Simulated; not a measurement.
# O8P2In2, r2SCAN: a self-consistent calculation at fixed positions

Program: an electronic-structure code (development build), plane waves with its own PAW datasets. The cell is disordered. It was generated, and needn't be a real material.

## Input

Lengths are in Å, energies in eV and positions fractional. Keys for the starting density, mixing and convergence are left out.

```yaml
crystal:
  lattice:
    - [5.129076, 0.447488, 0.455261]
    - [-0.780088, 6.52311, 0.41198]
    - [1.081264, 0.071854, 4.702934]
  atoms:
    - { symbol: O, position: [0.181572, 0.527417, 0.688193] }
    - { symbol: O, position: [0.755919, 0.776952, 0.438131] }
    - { symbol: O, position: [0.488344, 0.053006, 0.617604] }
    - { symbol: O, position: [0.038197, 0.853204, 0.871204] }
    - { symbol: P, position: [0.711552, 0.565053, 0.918175] }
    - { symbol: P, position: [0.07737, 0.200595, 0.892742] }
    - { symbol: In, position: [0.559424, 0.978876, 0.096552] }
    - { symbol: In, position: [0.130049, 0.550865, 0.204101] }
    - { symbol: O, position: [0.412451, 0.757153, 0.748283] }
    - { symbol: O, position: [0.766477, 0.28123, 0.6446] }
    - { symbol: O, position: [0.34829, 0.269092, 0.415207] }
    - { symbol: O, position: [0.935755, 0.012194, 0.558257] }
kpoints:
  mp_grid: { grid: [4, 3, 4], shift: [0.5, 0.0, 0.5] }
magnetization:
  spin_polarized: false
scf:
  occupations: { method: gaussian, width: 0.0308 }
  lower_state_search: "off"
hamiltonian:
  pseudopotentials: { kind: paw }
  xc: r2scan
basis:
  ecutwfc: 500
```

## Result

- Free energy: -17258.6114 eV per cell, -1438.2176 eV per atom (its zero depends on the PAW datasets)
- Energy extrapolated to zero smearing: -17258.6087 eV per cell
- Valence electrons: 84
- k-points at the start of the run: 24
- Spin: not polarised

Electrons near each atom are the smooth valence density's integral over a sphere (radii in Å: O 0.95, P 1.39, In 1.40). The spheres may overlap, only waves up to 11 Å⁻¹ are summed, and the values aren't ionic charges.

| Atom | Electrons |
|---|---|
| O 1 | 5.42 |
| O 2 | 5.34 |
| O 3 | 5.33 |
| O 4 | 5.37 |
| P 5 | 3.89 |
| P 6 | 3.90 |
| In 7 | 11.12 |
| In 8 | 11.18 |
| O 9 | 5.32 |
| O 10 | 5.33 |
| O 11 | 5.36 |
| O 12 | 5.27 |

Long-wave Fourier components of the smooth valence density, as the integral over the cell of the density times exp(-iG·r), in electrons:

| h k l | d, Å | Re | Im |
|---|---|---|---|
| 0 1 0 | 6.568 | 6.23 | 6.02 |
| 1 0 0 | 4.910 | -0.33 | -2.95 |
| 0 0 1 | 4.581 | -4.09 | 6.99 |
| 1 0 1 | 4.034 | -1.75 | -1.39 |
| 1 -1 0 | 4.018 | -12.0 | 10.3 |
| 0 1 1 | 3.868 | -0.14 | 11.9 |
| 1 1 0 | 3.853 | -12.2 | 14.8 |
| 0 1 -1 | 3.655 | -0.29 | 3.03 |
| 1 1 1 | 3.464 | 8.42 | 12.8 |
| 1 -1 1 | 3.411 | -7.58 | 0.38 |
| 0 2 0 | 3.284 | 7.66 | -0.99 |
| 1 0 -1 | 2.926 | 1.18 | -3.43 |
| 1 -2 0 | 2.787 | 8.05 | -4.09 |
| 0 2 1 | 2.749 | 5.66 | -4.90 |

This state isn't known to be the ground state.
